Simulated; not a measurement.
# Ge3LaCo, PBE with spin-orbit coupling: a self-consistent calculation at fixed positions

Program: an electronic-structure code (development build), plane waves with its own PAW datasets. The cell is strained, with displaced atoms. It was generated, and needn't be a real material.

## Input

Lengths are in Å, energies in eV and positions fractional. Keys for the starting density, mixing and convergence are left out.

```yaml
crystal:
  lattice:
    - [0.012757, 4.462708, -0.065201]
    - [4.325011, 0.012757, -0.061337]
    - [2.23846, 2.311691, -5.182108]
  atoms:
    - { symbol: Ge, position: [0.806423, 0.847689, 0.442472] }
    - { symbol: La, position: [0.355949, 0.381386, 0.322168] }
    - { symbol: Ge, position: [0.592094, 0.102667, 0.80986] }
    - { symbol: Ge, position: [0.120136, 0.532531, 0.820757] }
    - { symbol: Co, position: [0.957969, 0.989659, 0.0571] }
kpoints:
  mp_grid: { grid: [5, 5, 4], shift: [0.0, 0.5, 0.0] }
magnetization:
  noncollinear: true
  spin_orbit: true
scf:
  occupations: { method: cold, width: 0.0404 }
hamiltonian:
  pseudopotentials: { kind: paw_fr }
  xc: pbe
basis:
  ecutwfc: 420
```

## Result

- Free energy: -24268.7347 eV per cell, -4853.7469 eV per atom (its zero depends on the PAW datasets)
- Energy extrapolated to zero smearing: -24268.7349 eV per cell
- Valence electrons: 70
- k-points at the start of the run: 51
- Spin: spinor wavefunctions, with every site's spin moment under 0.01 μB

Electrons near each atom are the smooth valence density's integral over a sphere (radii in Å: Ge 1.40, La 1.40, Co 1.39). The spheres may overlap, only waves up to 11 Å⁻¹ are summed, and the values aren't ionic charges.

| Atom | Electrons |
|---|---|
| Ge 1 | 13.36 |
| La 2 | 8.22 |
| Ge 3 | 12.88 |
| Ge 4 | 13.00 |
| Co 5 | 17.24 |

Long-wave Fourier components of the smooth valence density, as the integral over the cell of the density times exp(-iG·r), in electrons:

| h k l | d, Å | Re | Im |
|---|---|---|---|
| 0 0 1 | 5.116 | 9.32 | 5.74 |
| 1 0 1 | 4.133 | 13.1 | -9.49 |
| 1 0 0 | 4.047 | 12.8 | 7.96 |
| 0 1 1 | 4.023 | 12.0 | -12.3 |
| 0 1 0 | 3.944 | 14.3 | 1.63 |
| 1 1 1 | 3.113 | 5.30 | -8.94 |
| 1 -1 0 | 3.097 | 8.00 | 10.3 |
| 1 0 2 | 2.748 | 13.7 | 3.45 |
| 0 1 2 | 2.715 | 14.3 | 2.09 |
| 1 1 2 | 2.708 | -6.23 | -21.7 |
| 1 0 -1 | 2.672 | 5.84 | -0.26 |
| 1 -1 1 | 2.650 | -6.79 | -23.4 |
| 1 -1 -1 | 2.649 | -3.63 | 26.7 |
| 0 1 -1 | 2.642 | 1.73 | -1.23 |

This state isn't known to be the ground state.
